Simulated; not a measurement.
# Se4In2Zn, r2SCAN: a self-consistent calculation at fixed positions

Program: an electronic-structure code (development build), plane waves with its own PAW datasets. The cell matches entry 1537376 of the Crystallography Open Database, at 1.024 times its volume per atom.

## Input

Lengths are in Å, energies in eV and positions fractional. Keys for the starting density, mixing and convergence are left out.

```yaml
crystal:
  lattice:
    - [0.0, 5.755665, 0.0]
    - [5.755665, 0.0, 0.0]
    - [2.877832, 2.877832, -5.754657]
  atoms:
    - { symbol: Se, position: [0.35, 0.39, 0.74] }
    - { symbol: Se, position: [0.61, 0.09, 0.26] }
    - { symbol: Se, position: [0.91, 0.87, 0.74] }
    - { symbol: Se, position: [0.13, 0.65, 0.26] }
    - { symbol: In, position: [0.75, 0.25, 0.5] }
    - { symbol: Zn, position: [0.0, 0.0, 0.0] }
    - { symbol: In, position: [0.5, 0.5, 0.0] }
kpoints:
  mp_grid: { grid: [4, 4, 3], shift: [0.5, 0.5, 0.0] }
magnetization:
  spin_polarized: false
scf:
  occupations: { method: fermi_dirac }
  lower_state_search: "off"
hamiltonian:
  pseudopotentials: { kind: paw }
  xc: r2scan
basis:
  ecutwfc: 500
```

## Result

- Free energy: -36467.1102 eV per cell, -5209.5872 eV per atom (its zero depends on the PAW datasets)
- Energy extrapolated to zero smearing: -36467.1102 eV per cell
- Valence electrons: 102
- k-points at the start of the run: 24
- Spin: not polarised

Electrons near each atom are the smooth valence density's integral over a sphere (radii in Å: Se 1.40, In 1.40, Zn 1.40). The spheres may overlap, only waves up to 11 Å⁻¹ are summed, and the values aren't ionic charges.

| Atom | Electrons |
|---|---|
| Se 1 | 15.09 |
| Se 2 | 15.09 |
| Se 3 | 15.09 |
| Se 4 | 15.09 |
| In 5 | 11.46 |
| Zn 6 | 11.30 |
| In 7 | 11.45 |

Long-wave Fourier components of the smooth valence density, as its integral over the cell times exp(-iG·r), in electrons:

| h k l | d, Å | Re | Im |
|---|---|---|---|
| 0 0 1 | 5.755 | 7.03 | 0.00 |
| 0 1 0 | 5.148 | 2.35 | -5.27 |
| 1 0 0 | 5.148 | 2.35 | 5.27 |
| 0 1 1 | 5.148 | 2.35 | 5.27 |
| 1 0 1 | 5.148 | 2.35 | -5.27 |
| 1 -1 0 | 4.070 | 8.91 | 0.00 |
| 1 1 1 | 4.070 | 8.91 | 0.00 |
| 1 -1 1 | 3.323 | 25.2 | 45.5 |
| 1 -1 -1 | 3.323 | 25.2 | -45.5 |
| 1 1 0 | 3.323 | 25.2 | 45.5 |
| 1 1 2 | 3.323 | 25.2 | -45.5 |
| 0 1 2 | 3.192 | -1.37 | -11.4 |
| 0 1 -1 | 3.192 | -1.37 | 11.4 |
| 1 0 2 | 3.192 | -1.37 | 11.4 |

This state isn't known to be the ground state.
